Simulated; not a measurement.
# KGaS2, PBE0 with spin-orbit coupling: a self-consistent calculation at fixed positions

Program: an electronic-structure code (development build), plane waves with its own PAW datasets. The cell is a known structure type with other elements put in, at an estimated volume. It was generated, and needn't be a real material.

## Input

Lengths are in Å, energies in eV and positions fractional. Keys for the starting density, mixing and convergence are left out.

```yaml
crystal:
  lattice:
    - [1.925947, 3.335834, 0.0]
    - [-1.925947, 3.335834, 0.0]
    - [0.0, -2.223889, 7.052905]
  atoms:
    - { symbol: K, position: [0.0, 0.0, 0.0] }
    - { symbol: Ga, position: [0.5, 0.5, 0.5] }
    - { symbol: S, position: [0.23376, 0.23376, 0.70128] }
    - { symbol: S, position: [0.76624, 0.76624, 0.29872] }
kpoints:
  mp_grid: { grid: [3, 3, 2], shift: [0, 0, 0] }
magnetization:
  noncollinear: true
  spin_orbit: true
scf:
  occupations: { method: fermi_dirac, width: 0.0155 }
hamiltonian:
  pseudopotentials: { kind: paw_fr }
  xc: pbe0
basis:
  ecutwfc: 420
```

## Result

The hybrid ran on the mesh above. Its free energy and density were then corrected to a 6×6×3 mesh, by adding the change that a PBE run showed between the two meshes.

- Free energy: -7130.3657 eV per cell, -1782.5914 eV per atom (its zero depends on the PAW datasets)
- Valence electrons: 34
- k-points at the start of the run: 8
- Spin: spinor wavefunctions, with every site's spin moment under 0.01 μB

Electrons near each atom are the smooth valence density's integral over a sphere (radii in Å: K 1.40, Ga 1.40, S 1.32). The spheres may overlap, only waves up to 11 Å⁻¹ are summed, and the values aren't ionic charges.

| Atom | Electrons |
|---|---|
| K 1 | 7.87 |
| Ga 2 | 11.60 |
| S 3 | 5.29 |
| S 4 | 5.29 |

Long-wave Fourier components of the smooth valence density, as the integral over the cell of the density times exp(-iG·r), in electrons:

| h k l | d, Å | Re | Im |
|---|---|---|---|
| 0 0 1 | 7.053 | -7.23 | 0.00 |
| 0 0 2 | 3.526 | 9.87 | 0.00 |
| 0 1 0 | 3.295 | -3.29 | 0.00 |
| 1 0 0 | 3.295 | -3.29 | 0.00 |
| 1 1 -1 | 3.295 | -3.29 | 0.00 |
| 0 1 -1 | 3.181 | 8.80 | 0.00 |
| 1 0 -1 | 3.181 | 8.80 | 0.00 |
| 1 1 0 | 3.181 | 8.80 | 0.00 |
| 0 1 1 | 2.822 | 17.8 | 0.00 |
| 1 0 1 | 2.822 | 17.8 | 0.00 |
| 1 1 -2 | 2.822 | 17.8 | 0.00 |
| 0 1 -2 | 2.620 | -1.98 | 0.00 |
| 1 0 -2 | 2.620 | -1.98 | 0.00 |
| 1 1 1 | 2.620 | -1.98 | 0.00 |

This state isn't known to be the ground state.
